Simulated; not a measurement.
# Tl2Se4Pb2, r2SCAN: a self-consistent calculation at fixed positions

Program: an electronic-structure code (development build), plane waves with its own PAW datasets. The cell is a known structure type with other elements put in, then strained and with its atoms displaced. It was generated, and needn't be a real material.

## Input

Lengths are in Å, energies in eV and positions fractional. Keys for the starting density, mixing and convergence are left out.

```yaml
crystal:
  lattice:
    - [-0.033004, 0.058464, 6.80555]
    - [4.420209, -4.360239, 3.343983]
    - [4.372702, 4.279728, -3.38641]
  atoms:
    - { symbol: Tl, position: [0.265758, 0.99968, 0.996566] }
    - { symbol: Tl, position: [0.746282, 0.983158, 0.016862] }
    - { symbol: Se, position: [0.671387, 0.516778, 0.809519] }
    - { symbol: Se, position: [0.163591, 0.137252, 0.484457] }
    - { symbol: Se, position: [0.324463, 0.502913, 0.157968] }
    - { symbol: Se, position: [0.830299, 0.835981, 0.488555] }
    - { symbol: Pb, position: [0.787541, 0.461592, 0.508335] }
    - { symbol: Pb, position: [0.238634, 0.481487, 0.519799] }
kpoints:
  mp_grid: { grid: [4, 3, 3], shift: [0.5, 0.5, 0.5] }
magnetization:
  spin_polarized: false
scf:
  occupations: { method: fermi_dirac }
  lower_state_search: "off"
hamiltonian:
  pseudopotentials: { kind: paw }
  xc: r2scan
basis:
  ecutwfc: 500
```

## Result

- Free energy: -68672.9793 eV per cell, -8584.1224 eV per atom (its zero depends on the PAW datasets)
- Energy extrapolated to zero smearing: -68672.9338 eV per cell
- Valence electrons: 118
- k-points at the start of the run: 18
- Spin: not polarised

Electrons near each atom are the smooth valence density's integral over a sphere (radii in Å: Tl 1.40, Se 1.40, Pb 1.40). The spheres may overlap, only waves up to 11 Å⁻¹ are summed, and the values aren't ionic charges.

| Atom | Electrons |
|---|---|
| Tl 1 | 11.13 |
| Tl 2 | 11.12 |
| Se 3 | 15.05 |
| Se 4 | 15.02 |
| Se 5 | 14.87 |
| Se 6 | 14.93 |
| Pb 7 | 12.12 |
| Pb 8 | 12.06 |

Long-wave Fourier components of the smooth valence density, as its integral over the cell times exp(-iG·r), in electrons:

| h k l | d, Å | Re | Im |
|---|---|---|---|
| 0 1 0 | 6.240 | -13.3 | 0.28 |
| 0 0 1 | 6.127 | -17.2 | 0.01 |
| 1 0 -1 | 5.406 | -4.31 | -0.58 |
| 1 0 0 | 5.404 | 3.14 | -0.14 |
| 1 1 0 | 5.357 | -3.90 | -1.94 |
| 1 1 -1 | 5.315 | -5.97 | 3.10 |
| 0 1 1 | 4.396 | 9.94 | -1.17 |
| 0 1 -1 | 4.348 | 11.6 | 8.70 |
| 1 -1 -1 | 3.442 | -33.1 | 3.15 |
| 1 -1 0 | 3.430 | 31.7 | 0.32 |
| 2 1 -1 | 3.402 | 15.3 | -4.26 |
| 1 2 0 | 3.394 | -33.7 | -3.32 |
| 1 0 -2 | 3.381 | 34.8 | -5.97 |
| 1 0 1 | 3.380 | -37.1 | -3.57 |

This state isn't known to be the ground state.
